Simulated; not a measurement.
# Au2Li2P2, a composed functional: a self-consistent calculation at fixed positions

Program: an electronic-structure code (development build), plane waves with its own PAW datasets. The cell is a known structure type with other elements put in, at an estimated volume. It was generated, and needn't be a real material.

## Input

Lengths are in Å, energies in eV and positions fractional. Keys for the starting density, mixing and convergence are left out.

```yaml
crystal:
  lattice:
    - [3.844538, 0.0, 0.0]
    - [0.0, 3.844538, 0.0]
    - [0.0, 0.0, 6.273544]
  atoms:
    - { symbol: Au, position: [0.0, 0.0, 0.0] }
    - { symbol: Au, position: [0.5, 0.5, 0.0] }
    - { symbol: Li, position: [0.5, 0.0, 0.76] }
    - { symbol: Li, position: [0.0, 0.5, 0.24] }
    - { symbol: P, position: [0.5, 0.0, 0.24] }
    - { symbol: P, position: [0.0, 0.5, 0.76] }
kpoints:
  mp_grid: { grid: [5, 5, 3], shift: [0.0, 0.0, 0.0] }
magnetization:
  spin_polarized: false
scf:
  occupations: { method: fermi_dirac }
  lower_state_search: "off"
hamiltonian:
  pseudopotentials: { kind: paw }
  xc:
    exchange: { pbe: { weight: 1.0, kappa: 0.837, mu: 0.2718 } }
    correlation: { pbe: { weight: 1.0, beta: 0.0312 } }
basis:
  ecutwfc: 420
```

## Result

- Free energy: -28477.6720 eV per cell, -4746.2787 eV per atom (its zero depends on the PAW datasets)
- Energy extrapolated to zero smearing: -28477.6210 eV per cell
- Valence electrons: 54
- k-points at the start of the run: 12
- Spin: not polarised

Electrons near each atom are the smooth valence density's integral over a sphere (radii in Å: Au 1.40, Li 1.40, P 1.39). The spheres may overlap, only waves up to 11 Å⁻¹ are summed, and the values aren't ionic charges.

| Atom | Electrons |
|---|---|
| Au 1 | 18.48 |
| Au 2 | 18.48 |
| Li 3 | 3.33 |
| Li 4 | 3.33 |
| P 5 | 4.81 |
| P 6 | 4.81 |

Long-wave Fourier components of the smooth valence density, as its integral over the cell times exp(-iG·r), in electrons:

| h k l | d, Å | Re | Im |
|---|---|---|---|
| 0 0 1 | 6.274 | 34.4 | 0.00 |
| 0 1 1 | 3.278 | 0.00 | -0.35 |
| 0 1 -1 | 3.278 | 0.00 | 0.35 |
| 1 0 1 | 3.278 | 0.00 | 0.35 |
| 1 0 -1 | 3.278 | 0.00 | -0.35 |
| 0 0 2 | 3.137 | 16.6 | 0.00 |
| 1 1 0 | 2.719 | 15.1 | 0.00 |
| 1 -1 0 | 2.719 | 15.1 | 0.00 |
| 1 1 1 | 2.494 | 19.0 | 0.00 |
| 1 1 -1 | 2.494 | 19.0 | 0.00 |
| 1 -1 1 | 2.494 | 19.0 | 0.00 |
| 1 -1 -1 | 2.494 | 19.0 | 0.00 |
| 0 1 2 | 2.430 | 0.00 | 0.37 |
| 0 1 -2 | 2.430 | 0.00 | -0.37 |

This state isn't known to be the ground state.
